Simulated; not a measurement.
# Ce3Pd3Mg3, PBE: a self-consistent calculation at fixed positions

Program: an electronic-structure code (development build), plane waves with its own PAW datasets. The cell is strained, with displaced atoms. It was generated, and needn't be a real material.

## Input

Lengths are in Å, energies in eV and positions fractional. Keys for the starting density, mixing and convergence are left out.

```yaml
crystal:
  lattice:
    - [3.839047, 6.630005, 0.025482]
    - [-3.891591, 6.660342, 0.002178]
    - [0.012464, 0.008541, 4.159649]
  atoms:
    - { symbol: Ce, position: [0.583536, 0.425926, 0.468592] }
    - { symbol: Ce, position: [0.415019, 0.002413, 0.455239] }
    - { symbol: Ce, position: [0.993653, 0.606476, 0.49752] }
    - { symbol: Pd, position: [0.955259, 0.002385, 0.486889] }
    - { symbol: Mg, position: [0.244128, 0.777594, 0.996598] }
    - { symbol: Mg, position: [0.756136, 0.992353, 0.009677] }
    - { symbol: Mg, position: [0.026655, 0.198387, 0.962901] }
    - { symbol: Pd, position: [0.335722, 0.322985, 0.974958] }
    - { symbol: Pd, position: [0.660616, 0.664713, 0.965006] }
kpoints:
  mp_grid: { grid: [3, 3, 4], shift: [0.0, 0.0, 0.0] }
magnetization:
  spin_polarized: false
scf:
  occupations: { method: fermi_dirac }
  lower_state_search: "off"
hamiltonian:
  pseudopotentials: { kind: paw }
  xc: pbe
basis:
  ecutwfc: 420
```

## Result

- Free energy: -46421.4225 eV per cell, -5157.9358 eV per atom (its zero depends on the PAW datasets)
- Energy extrapolated to zero smearing: -46421.0281 eV per cell
- Valence electrons: 120
- k-points at the start of the run: 19
- Spin: not polarised

Electrons near each atom are the smooth valence density's integral over a sphere (radii in Å: Ce 1.40, Pd 1.40, Mg 1.40). The spheres may overlap, only waves up to 11 Å⁻¹ are summed, and the values aren't ionic charges.

| Atom | Electrons |
|---|---|
| Ce 1 | 9.28 |
| Ce 2 | 9.31 |
| Ce 3 | 9.29 |
| Pd 4 | 17.36 |
| Mg 5 | 9.02 |
| Mg 6 | 9.14 |
| Mg 7 | 9.00 |
| Pd 8 | 17.24 |
| Pd 9 | 17.28 |

Long-wave Fourier components of the smooth valence density, as its integral over the cell times exp(-iG·r), in electrons:

| h k l | d, Å | Re | Im |
|---|---|---|---|
| 0 1 0 | 6.705 | 7.88 | 1.44 |
| 1 0 0 | 6.659 | 1.29 | 3.14 |
| 1 1 0 | 6.645 | 3.30 | 2.69 |
| 0 0 1 | 4.160 | 17.3 | 2.30 |
| 1 -1 0 | 3.865 | 30.4 | 3.46 |
| 1 2 0 | 3.857 | 25.8 | 5.76 |
| 2 1 0 | 3.831 | 22.8 | 6.01 |
| 0 1 -1 | 3.540 | -10.4 | 3.31 |
| 1 0 1 | 3.539 | -13.9 | -5.05 |
| 1 1 1 | 3.532 | -10.5 | -7.71 |
| 0 1 1 | 3.530 | -9.57 | -4.38 |
| 1 1 -1 | 3.519 | -15.5 | -2.34 |
| 1 0 -1 | 3.516 | -14.5 | -5.80 |
| 0 2 0 | 3.353 | 3.27 | -3.79 |

This state isn't known to be the ground state.
